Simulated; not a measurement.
# N8, r2SCAN: a self-consistent calculation at fixed positions

Program: an electronic-structure code (development build), plane waves with its own PAW datasets. The cell is strained, with displaced atoms. It was generated, and needn't be a real material.

## Input

Lengths are in Å, energies in eV and positions fractional. Keys for the starting density, mixing and convergence are left out.

```yaml
crystal:
  lattice:
    - [5.64046344, 0.02239026, 0.04282609]
    - [0.02239026, 5.63221635, 0.03812461]
    - [0.04282609, 0.03812461, 5.62919948]
  atoms:
    - { symbol: "N", position: [0.04442255, 0.06159786, 0.05536365] }
    - { symbol: "N", position: [0.44336014, 0.94098574, 0.54963252] }
    - { symbol: "N", position: [0.54403453, 0.44621049, 0.94602289] }
    - { symbol: "N", position: [0.93693769, 0.55404493, 0.43904952] }
    - { symbol: "N", position: [0.94278371, 0.9514998, 0.94805274] }
    - { symbol: "N", position: [0.54716927, 0.06983411, 0.43547608] }
    - { symbol: "N", position: [0.45692967, 0.5607458, 0.06496496] }
    - { symbol: "N", position: [0.05516309, 0.44036829, 0.55400298] }
kpoints:
  mp_grid: { grid: [3, 3, 3], shift: [0.0, 0.0, 0.0] }
magnetization:
  spin_polarized: false
scf:
  occupations: { method: fermi_dirac, width: 0.0531 }
  lower_state_search: "off"
hamiltonian:
  pseudopotentials: { kind: paw }
  xc: r2scan
basis:
  ecutwfc: 500
```

## Result

- Free energy: -3078.1675 eV per cell, -384.7709 eV per atom (its zero depends on the PAW datasets)
- Energy extrapolated to zero smearing: -3078.1675 eV per cell
- Valence electrons: 40
- k-points at the start of the run: 14
- Spin: not polarised

Electrons near each atom are the smooth valence density's integral over a sphere (radii in Å: N 1.02). The spheres may overlap, only waves up to 11 Å⁻¹ are summed, and the values aren't ionic charges.

| Atom | Electrons |
|---|---|
| N 1 | 5.73 |
| N 2 | 5.43 |
| N 3 | 5.73 |
| N 4 | 5.43 |
| N 5 | 5.73 |
| N 6 | 5.44 |
| N 7 | 5.73 |
| N 8 | 5.43 |

Long-wave Fourier components of the smooth valence density, as its integral over the cell times exp(-iG·r), in electrons:

| h k l | d, Å | Re | Im |
|---|---|---|---|
| 1 0 0 | 5.640 | -0.28 | 0.32 |
| 0 1 0 | 5.632 | -0.13 | -0.58 |
| 0 0 1 | 5.628 | 0.05 | -0.93 |
| 1 0 1 | 4.014 | 0.39 | 0.80 |
| 0 1 1 | 4.008 | 0.28 | 0.22 |
| 1 1 0 | 4.001 | 0.36 | -0.51 |
| 1 -1 0 | 3.970 | 0.55 | 0.21 |
| 0 1 -1 | 3.954 | 0.26 | 0.08 |
| 1 0 -1 | 3.954 | -0.16 | 0.08 |
| 1 1 1 | 3.292 | 22.6 | 0.28 |
| 1 -1 1 | 3.246 | 22.4 | 1.13 |
| 1 -1 -1 | 3.242 | 22.9 | 0.80 |
| 1 1 -1 | 3.230 | 22.6 | 0.11 |
| 2 0 0 | 2.820 | 19.3 | 0.87 |

This state isn't known to be the ground state.
